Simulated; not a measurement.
# Nb2B2O8, PBE: a self-consistent calculation at fixed positions

Program: an electronic-structure code (development build), plane waves with its own PAW datasets. The cell matches entry 9012847 of the Crystallography Open Database, at 1.024 times its volume per atom.

## Input

Lengths are in Å, energies in eV and positions fractional. Keys for the starting density, mixing and convergence are left out.

```yaml
crystal:
  lattice:
    - [-3.132146, 3.132146, 2.760115]
    - [3.132146, -3.132146, 2.760115]
    - [3.132146, 3.132146, -2.760115]
  atoms:
    - { symbol: Nb, position: [0.875, 0.125, 0.75] }
    - { symbol: Nb, position: [0.125, 0.875, 0.25] }
    - { symbol: B, position: [0.625, 0.375, 0.25] }
    - { symbol: B, position: [0.375, 0.625, 0.75] }
    - { symbol: O, position: [0.2706, 0.1994, 0.0712] }
    - { symbol: O, position: [0.1994, 0.6282, 0.9288] }
    - { symbol: O, position: [0.6282, 0.1994, 0.4288] }
    - { symbol: O, position: [0.1994, 0.2706, 0.5712] }
    - { symbol: O, position: [0.7294, 0.8006, 0.9288] }
    - { symbol: O, position: [0.8006, 0.7294, 0.4288] }
    - { symbol: O, position: [0.3718, 0.8006, 0.5712] }
    - { symbol: O, position: [0.8006, 0.3718, 0.0712] }
kpoints:
  mp_grid: { grid: [4, 4, 4], shift: [0.0, 0.0, 0.0] }
magnetization:
  spin_polarized: false
scf:
  occupations: { method: fermi_dirac }
  lower_state_search: "off"
hamiltonian:
  pseudopotentials: { kind: paw }
  xc: pbe
basis:
  ecutwfc: 420
```

## Result

- Free energy: -13966.7025 eV per cell, -1163.8919 eV per atom (its zero depends on the PAW datasets)
- Energy extrapolated to zero smearing: -13966.7025 eV per cell
- Valence electrons: 80
- k-points at the start of the run: 13
- Spin: not polarised

Electrons near each atom are the smooth valence density's integral over a sphere (radii in Å: Nb 1.40, B 1.15, O 0.95). The spheres may overlap, only waves up to 11 Å⁻¹ are summed, and the values aren't ionic charges.

| Atom | Electrons |
|---|---|
| Nb 1 | 11.75 |
| Nb 2 | 11.75 |
| B 3 | 4.90 |
| B 4 | 4.90 |
| O 5 | 5.88 |
| O 6 | 5.88 |
| O 7 | 5.88 |
| O 8 | 5.88 |
| O 9 | 5.88 |
| O 10 | 5.88 |
| O 11 | 5.88 |
| O 12 | 5.88 |

Long-wave Fourier components of the smooth valence density, as its integral over the cell times exp(-iG·r), in electrons:

| h k l | d, Å | Re | Im |
|---|---|---|---|
| 0 1 0 | 4.142 | 7.77 | 0.00 |
| 0 1 -1 | 4.142 | -7.77 | 0.00 |
| 1 0 0 | 4.142 | 7.77 | 0.00 |
| 1 0 -1 | 4.142 | 7.77 | 0.00 |
| 1 -1 1 | 3.132 | -23.0 | 0.00 |
| 1 -1 -1 | 3.132 | 23.0 | 0.00 |
| 0 1 1 | 2.498 | -3.15 | 0.00 |
| 0 1 -2 | 2.498 | 3.15 | 0.00 |
| 1 0 1 | 2.498 | 3.15 | 0.00 |
| 1 0 -2 | 2.498 | 3.15 | 0.00 |
| 1 -2 0 | 2.498 | 3.15 | 0.00 |
| 1 -2 1 | 2.498 | 3.15 | 0.00 |
| 2 -1 0 | 2.498 | 3.15 | 0.00 |
| 2 -1 -1 | 2.498 | -3.15 | 0.00 |

This state isn't known to be the ground state.
